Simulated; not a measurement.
# Au2F2Zr2, PBE: a self-consistent calculation at fixed positions

Program: an electronic-structure code (development build), plane waves with its own PAW datasets. The cell is a known structure type with other elements put in, then strained and with its atoms displaced. It was generated, and needn't be a real material.

## Input

Lengths are in Å, energies in eV and positions fractional. Keys for the starting density, mixing and convergence are left out.

```yaml
crystal:
  lattice:
    - [3.570831, -0.126328, 0.050031]
    - [-0.126328, 3.340811, -0.034474]
    - [0.089796, -0.061874, 6.465424]
  atoms:
    - { symbol: Au, position: [0.268415, 0.249209, 0.669972] }
    - { symbol: Au, position: [0.764213, 0.747333, 0.354885] }
    - { symbol: F, position: [0.768621, 0.265647, 0.990417] }
    - { symbol: F, position: [0.224757, 0.718991, 0.992597] }
    - { symbol: Zr, position: [0.234481, 0.235131, 0.240756] }
    - { symbol: Zr, position: [0.794046, 0.763775, 0.783369] }
kpoints:
  mp_grid: { grid: [5, 5, 3], shift: [0.0, 0.0, 0.5] }
magnetization:
  spin_polarized: false
scf:
  occupations: { method: fermi_dirac }
  lower_state_search: "off"
hamiltonian:
  pseudopotentials: { kind: paw }
  xc: pbe
basis:
  ecutwfc: 420
```

## Result

- Free energy: -36281.9255 eV per cell, -6046.9876 eV per atom (its zero depends on the PAW datasets)
- Energy extrapolated to zero smearing: -36281.8720 eV per cell
- Valence electrons: 76
- k-points at the start of the run: 38
- Spin: not polarised

Electrons near each atom are the smooth valence density's integral over a sphere (radii in Å: Au 1.40, F 0.96, Zr 1.40). The spheres may overlap, only waves up to 11 Å⁻¹ are summed, and the values aren't ionic charges.

| Atom | Electrons |
|---|---|
| Au 1 | 18.45 |
| Au 2 | 18.44 |
| F 3 | 6.83 |
| F 4 | 6.82 |
| Zr 5 | 10.53 |
| Zr 6 | 10.74 |

Long-wave Fourier components of the smooth valence density, as its integral over the cell times exp(-iG·r), in electrons:

| h k l | d, Å | Re | Im |
|---|---|---|---|
| 0 0 1 | 6.463 | -2.83 | 1.95 |
| 1 0 0 | 3.562 | 3.93 | -0.15 |
| 0 1 0 | 3.334 | -0.60 | -0.06 |
| 0 0 2 | 3.231 | -11.2 | 4.64 |
| 1 0 1 | 3.156 | 9.93 | -1.59 |
| 1 0 -1 | 3.085 | -6.10 | 0.28 |
| 0 1 -1 | 2.985 | -9.31 | -0.78 |
| 0 1 1 | 2.941 | 6.53 | -0.60 |
| 1 -1 0 | 2.528 | 19.0 | -2.83 |
| 1 0 2 | 2.426 | -19.1 | 5.45 |
| 1 -1 1 | 2.381 | -17.0 | 1.32 |
| 1 0 -2 | 2.362 | 18.7 | 0.81 |
| 1 1 0 | 2.350 | -16.9 | 2.95 |
| 0 1 -2 | 2.342 | 16.1 | 3.04 |

This state isn't known to be the ground state.
